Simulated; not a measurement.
# Tb4Bi4, revPBE: a self-consistent calculation at fixed positions

Program: an electronic-structure code (development build), plane waves with its own PAW datasets. The cell is disordered. It was generated, and needn't be a real material.

## Input

Lengths are in Å, energies in eV and positions fractional. Keys for the starting density, mixing and convergence are left out.

```yaml
crystal:
  lattice:
    - [6.91785, -0.109007, 0.344224]
    - [-0.25336, 6.062617, -0.391527]
    - [0.187731, 0.03867, 6.388488]
  atoms:
    - { symbol: Tb, position: [0.12881, 0.99268, 0.132808] }
    - { symbol: Tb, position: [0.720587, 0.351794, 0.566469] }
    - { symbol: Tb, position: [0.496065, 0.835564, 0.477473] }
    - { symbol: Tb, position: [0.779489, 0.562558, 0.072194] }
    - { symbol: Bi, position: [0.144212, 0.249326, 0.702281] }
    - { symbol: Bi, position: [0.053805, 0.757825, 0.675097] }
    - { symbol: Bi, position: [0.209876, 0.501423, 0.229952] }
    - { symbol: Bi, position: [0.596528, 0.048862, 0.982312] }
kpoints:
  mp_grid: { grid: [3, 3, 3], shift: [0.0, 0.0, 0.0] }
magnetization:
  spin_polarized: false
scf:
  occupations: { method: fermi_dirac }
  lower_state_search: "off"
hamiltonian:
  pseudopotentials: { kind: paw }
  xc: revpbe
basis:
  ecutwfc: 420
```

## Result

- Free energy: -89419.9269 eV per cell, -11177.4909 eV per atom (its zero depends on the PAW datasets)
- Energy extrapolated to zero smearing: -89418.2530 eV per cell
- Valence electrons: 136
- k-points at the start of the run: 14
- Spin: not polarised

Electrons near each atom are the smooth valence density's integral over a sphere (radii in Å: Tb 1.40, Bi 1.40). The spheres may overlap, only waves up to 11 Å⁻¹ are summed, and the values aren't ionic charges.

| Atom | Electrons |
|---|---|
| Tb 1 | 16.87 |
| Tb 2 | 16.87 |
| Tb 3 | 16.86 |
| Tb 4 | 16.87 |
| Bi 5 | 12.88 |
| Bi 6 | 12.93 |
| Bi 7 | 12.92 |
| Bi 8 | 12.90 |

Long-wave Fourier components of the smooth valence density, as its integral over the cell times exp(-iG·r), in electrons:

| h k l | d, Å | Re | Im |
|---|---|---|---|
| 1 0 0 | 6.895 | 7.71 | 0.71 |
| 0 0 1 | 6.362 | -0.67 | -2.85 |
| 0 1 0 | 6.060 | -0.04 | 4.25 |
| 1 0 1 | 4.862 | 3.62 | 6.83 |
| 1 -1 0 | 4.684 | -13.3 | -14.0 |
| 0 1 -1 | 4.514 | -3.68 | -4.36 |
| 1 0 -1 | 4.509 | 18.2 | -2.22 |
| 1 1 0 | 4.430 | -5.27 | -19.0 |
| 0 1 1 | 4.272 | 17.4 | 1.73 |
| 1 -1 1 | 3.953 | 17.7 | -19.0 |
| 1 1 1 | 3.650 | -14.9 | 6.67 |
| 1 1 -1 | 3.622 | -5.17 | 7.55 |
| 1 -1 -1 | 3.613 | 9.25 | -10.0 |
| 2 0 0 | 3.447 | -11.6 | -39.3 |

This state isn't known to be the ground state.
